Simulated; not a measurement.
# Zn2Sb2Sr, r2SCAN: a self-consistent calculation at fixed positions

Program: an electronic-structure code (development build), plane waves with its own PAW datasets. The cell is a known structure type with other elements put in, at an estimated volume. It was generated, and needn't be a real material.

## Input

Lengths are in Å, energies in eV and positions fractional. Keys for the starting density, mixing and convergence are left out.

```yaml
crystal:
  lattice:
    - [4.656931, 0.0, 0.0]
    - [-2.328465, 4.033021, 0.0]
    - [0.0, 0.0, 7.758248]
  atoms:
    - { symbol: Zn, position: [0.3333, 0.6667, 0.6286] }
    - { symbol: Zn, position: [0.6667, 0.3333, 0.3714] }
    - { symbol: Sb, position: [0.3333, 0.6667, 0.2571] }
    - { symbol: Sb, position: [0.6667, 0.3333, 0.7429] }
    - { symbol: Sr, position: [0.0, 0.0, 0.0] }
kpoints:
  mp_grid: { grid: [5, 5, 3], shift: [0.0, 0.0, 0.5] }
magnetization:
  spin_polarized: false
scf:
  occupations: { method: methfessel_paxton, width: 0.2827 }
  lower_state_search: "off"
hamiltonian:
  pseudopotentials: { kind: paw }
  xc: r2scan
basis:
  ecutwfc: 500
```

## Result

- Free energy: -23207.4940 eV per cell, -4641.4988 eV per atom (its zero depends on the PAW datasets)
- Energy extrapolated to zero smearing: -23207.4937 eV per cell
- Valence electrons: 64
- k-points at the start of the run: 24
- Spin: not polarised

Electrons near each atom are the smooth valence density's integral over a sphere (radii in Å: Zn 1.40, Sb 1.40, Sr 1.40). The spheres may overlap, only waves up to 11 Å⁻¹ are summed, and the values aren't ionic charges.

| Atom | Electrons |
|---|---|
| Zn 1 | 10.98 |
| Zn 2 | 10.98 |
| Sb 3 | 13.21 |
| Sb 4 | 13.21 |
| Sr 5 | 7.98 |

Long-wave Fourier components of the smooth valence density, as its integral over the cell times exp(-iG·r), in electrons:

| h k l | d, Å | Re | Im |
|---|---|---|---|
| 0 0 1 | 7.758 | -8.19 | 0.00 |
| 1 0 0 | 4.033 | -14.5 | 0.00 |
| 0 1 0 | 4.033 | -14.5 | 0.00 |
| 1 -1 0 | 4.033 | -14.5 | 0.00 |
| 0 0 2 | 3.879 | -16.3 | 0.00 |
| 1 0 1 | 3.578 | 6.11 | 0.00 |
| 1 0 -1 | 3.578 | 18.4 | 0.00 |
| 0 1 1 | 3.578 | 18.4 | 0.00 |
| 0 1 -1 | 3.578 | 6.11 | 0.00 |
| 1 -1 1 | 3.578 | 18.4 | 0.00 |
| 1 -1 -1 | 3.578 | 6.12 | 0.00 |
| 0 1 2 | 2.796 | 25.7 | 0.00 |
| 0 1 -2 | 2.796 | 0.20 | 0.00 |
| 1 0 2 | 2.796 | 0.20 | 0.00 |

This state isn't known to be the ground state.
